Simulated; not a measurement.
# SiC, r2SCAN: a self-consistent calculation at fixed positions

Program: an electronic-structure code (development build), plane waves with its own PAW datasets. The cell is a known structure type with other elements put in, at an estimated volume. It was generated, and needn't be a real material.

## Input

Lengths are in Å, energies in eV and positions fractional. Keys for the starting density, mixing and convergence are left out.

```yaml
crystal:
  lattice:
    - [0.0, 2.169933, 2.169933]
    - [2.169933, 0.0, 2.169933]
    - [2.169933, 2.169933, 0.0]
  atoms:
    - { symbol: Si, position: [0.0, 0.0, 0.0] }
    - { symbol: C, position: [0.5, 0.5, 0.5] }
kpoints:
  mp_grid: { grid: [7, 7, 7], shift: [0.0, 0.0, 0.0] }
magnetization:
  spin_polarized: false
scf:
  occupations: { method: fermi_dirac }
  lower_state_search: "off"
hamiltonian:
  pseudopotentials: { kind: paw }
  xc: r2scan
basis:
  ecutwfc: 500
```

## Result

- Free energy: -889.1301 eV per cell, -444.5650 eV per atom (its zero depends on the PAW datasets)
- Energy extrapolated to zero smearing: -889.1234 eV per cell
- Valence electrons: 8
- k-points at the start of the run: 20
- Spin: not polarised

Electrons near each atom are the smooth valence density's integral over a sphere (radii in Å: Si 1.40, C 1.06). The spheres may overlap, only waves up to 11 Å⁻¹ are summed, and the values aren't ionic charges.

| Atom | Electrons |
|---|---|
| Si 1 | 3.61 |
| C 2 | 3.87 |

Long-wave Fourier components of the smooth valence density, as its integral over the cell times exp(-iG·r), in electrons:

| h k l | d, Å | Re | Im |
|---|---|---|---|
| 0 0 1 | 2.506 | -1.46 | 0.00 |
| 0 1 0 | 2.506 | -1.46 | 0.00 |
| 1 0 0 | 2.506 | -1.46 | 0.00 |
| 1 1 1 | 2.506 | -1.46 | 0.00 |
| 0 1 1 | 2.170 | 1.61 | 0.00 |
| 1 0 1 | 2.170 | 1.61 | 0.00 |
| 1 1 0 | 2.170 | 1.61 | 0.00 |
| 0 1 -1 | 1.534 | 0.24 | 0.00 |
| 1 0 -1 | 1.534 | 0.24 | 0.00 |
| 1 1 2 | 1.534 | 0.24 | 0.00 |
| 1 2 1 | 1.534 | 0.24 | 0.00 |
| 1 -1 0 | 1.534 | 0.24 | 0.00 |
| 2 1 1 | 1.534 | 0.24 | 0.00 |
| 0 1 2 | 1.308 | -0.30 | 0.00 |

This state isn't known to be the ground state.
